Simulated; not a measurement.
# NdSi3IrO2Na5CuS, r2SCAN: a self-consistent calculation at fixed positions

Program: an electronic-structure code (development build), plane waves with its own PAW datasets. The cell is a stack of two films. It was generated, and needn't be a real material.

## Input

Lengths are in Å, energies in eV and positions fractional. Keys for the starting density, mixing and convergence are left out.

```yaml
crystal:
  lattice:
    - [8.501039, 0.011582, 0.004345]
    - [0.565841, 4.435389, -0.002291]
    - [0.004103, -0.004637, 8.034213]
  atoms:
    - { symbol: Nd, position: [0.724559, 0.069571, 0.137558] }
    - { symbol: Si, position: [0.108711, 0.890582, 0.073522] }
    - { symbol: Si, position: [0.31965, 0.281883, 0.238174] }
    - { symbol: Ir, position: [0.402377, 0.755411, 0.128748] }
    - { symbol: Si, position: [0.001244, 0.441369, 0.217652] }
    - { symbol: O, position: [0.788068, 0.140949, 0.50589] }
    - { symbol: O, position: [0.334383, 0.192862, 0.497488] }
    - { symbol: Na, position: [0.817154, 0.685152, 0.508811] }
    - { symbol: Na, position: [0.836172, 0.167152, 0.818126] }
    - { symbol: Na, position: [0.291347, 0.68702, 0.496917] }
    - { symbol: Na, position: [0.293228, 0.186866, 0.798946] }
    - { symbol: Cu, position: [0.54094, 0.155262, 0.51475] }
    - { symbol: Na, position: [0.057063, 0.167596, 0.492302] }
    - { symbol: S, position: [0.052489, 0.718252, 0.805918] }
kpoints:
  mp_grid: { grid: [2, 4, 3], shift: [0.0, 0.0, 0.0] }
magnetization:
  spin_polarized: false
scf:
  occupations: { method: fermi_dirac, width: 0.0222 }
  lower_state_search: standard
hamiltonian:
  pseudopotentials: { kind: paw }
  xc: r2scan
basis:
  ecutwfc: 500
```

## Result

- Free energy: -37326.5989 eV per cell, -2666.1856 eV per atom (its zero depends on the PAW datasets)
- Energy extrapolated to zero smearing: -37326.5724 eV per cell
- Valence electrons: 125
- k-points at the start of the run: 14
- Spin: not polarised

Electrons near each atom are the smooth valence density's integral over a sphere (radii in Å: Nd 1.40, Si 1.40, Ir 1.40, O 0.95, Na 1.40, Cu 1.40, S 1.32). The spheres may overlap, only waves up to 11 Å⁻¹ are summed, and the values aren't ionic charges.

| Atom | Electrons |
|---|---|
| Nd 1 | 11.43 |
| Si 2 | 3.21 |
| Si 3 | 3.25 |
| Ir 4 | 15.86 |
| Si 5 | 3.15 |
| O 6 | 5.58 |
| O 7 | 5.73 |
| Na 8 | 8.54 |
| Na 9 | 8.33 |
| Na 10 | 8.45 |
| Na 11 | 8.24 |
| Cu 12 | 18.89 |
| Na 13 | 8.45 |
| S 14 | 5.32 |

Long-wave Fourier components of the smooth valence density, as its integral over the cell times exp(-iG·r), in electrons:

| h k l | d, Å | Re | Im |
|---|---|---|---|
| 1 0 0 | 8.431 | -13.0 | -2.97 |
| 0 0 1 | 8.034 | -24.4 | -6.50 |
| 1 0 1 | 5.820 | 5.23 | 9.26 |
| 1 0 -1 | 5.813 | 5.25 | -14.5 |
| 0 1 0 | 4.435 | 26.3 | -17.2 |
| 2 0 0 | 4.216 | -8.39 | 20.4 |
| 1 1 0 | 4.150 | 3.83 | 13.4 |
| 0 0 2 | 4.017 | 30.0 | -14.6 |
| 0 1 -1 | 3.884 | -17.4 | 17.2 |
| 0 1 1 | 3.881 | 9.94 | 19.8 |
| 2 0 1 | 3.735 | -5.05 | 1.10 |
| 1 -1 0 | 3.733 | -18.3 | 7.15 |
| 2 0 -1 | 3.731 | -4.71 | 7.73 |
| 1 1 -1 | 3.688 | 17.5 | -7.89 |

This state isn't known to be the ground state.
